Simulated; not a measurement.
# Sn3Rh3Er3, PBE: a self-consistent calculation at fixed positions

Program: an electronic-structure code (development build), plane waves with its own PAW datasets. The cell matches entry 7222607 of the Crystallography Open Database, at 0.986 times its volume per atom.

## Input

Lengths are in Å, energies in eV and positions fractional. Keys for the starting density, mixing and convergence are left out.

```yaml
crystal:
  lattice:
    - [7.497725, 0.0, 0.0]
    - [-3.748862, 6.493221, 0.0]
    - [0.0, 0.0, 3.704173]
  atoms:
    - { symbol: Sn, position: [0.2642, 0.0, 0.5] }
    - { symbol: Sn, position: [0.7358, 0.7358, 0.5] }
    - { symbol: Sn, position: [0.0, 0.2642, 0.5] }
    - { symbol: Rh, position: [0.6667, 0.3333, 0.5] }
    - { symbol: Rh, position: [0.3333, 0.6667, 0.5] }
    - { symbol: Er, position: [0.59722, 0.0, 0.0] }
    - { symbol: Er, position: [0.40278, 0.40278, 0.0] }
    - { symbol: Er, position: [0.0, 0.59722, 0.0] }
    - { symbol: Rh, position: [0.0, 0.0, 0.0] }
kpoints:
  mp_grid: { grid: [3, 3, 5], shift: [0.0, 0.0, 0.5] }
magnetization:
  spin_polarized: false
scf:
  occupations: { method: fermi_dirac }
  lower_state_search: "off"
hamiltonian:
  pseudopotentials: { kind: paw }
  xc: pbe
basis:
  ecutwfc: 420
```

## Result

- Free energy: -73546.3359 eV per cell, -8171.8151 eV per atom (its zero depends on the PAW datasets)
- Energy extrapolated to zero smearing: -73545.5045 eV per cell
- Valence electrons: 159
- k-points at the start of the run: 12
- Spin: not polarised

Electrons near each atom are the smooth valence density's integral over a sphere (radii in Å: Sn 1.40, Rh 1.40, Er 1.40). The spheres may overlap, only waves up to 11 Å⁻¹ are summed, and the values aren't ionic charges.

| Atom | Electrons |
|---|---|
| Sn 1 | 12.45 |
| Sn 2 | 12.45 |
| Sn 3 | 12.45 |
| Rh 4 | 16.34 |
| Rh 5 | 16.34 |
| Er 6 | 20.12 |
| Er 7 | 20.12 |
| Er 8 | 20.12 |
| Rh 9 | 16.47 |

Long-wave Fourier components of the smooth valence density, as its integral over the cell times exp(-iG·r), in electrons:

| h k l | d, Å | Re | Im |
|---|---|---|---|
| 0 1 0 | 6.493 | -2.59 | 0.00 |
| 1 0 0 | 6.493 | -2.59 | 0.00 |
| 1 -1 0 | 6.493 | -2.61 | 0.00 |
| 1 1 0 | 3.749 | 5.17 | 13.5 |
| 1 -2 0 | 3.749 | 5.17 | 13.5 |
| 2 -1 0 | 3.749 | 5.17 | -13.5 |
| 0 0 1 | 3.704 | 7.93 | 0.00 |
| 0 2 0 | 3.247 | 17.3 | 0.00 |
| 2 0 0 | 3.247 | 17.3 | 0.00 |
| 2 -2 0 | 3.247 | 17.3 | 0.00 |
| 0 1 1 | 3.217 | 6.00 | 0.00 |
| 0 1 -1 | 3.217 | 6.00 | 0.00 |
| 1 0 1 | 3.217 | 6.00 | 0.00 |
| 1 0 -1 | 3.217 | 6.00 | 0.00 |

This state isn't known to be the ground state.
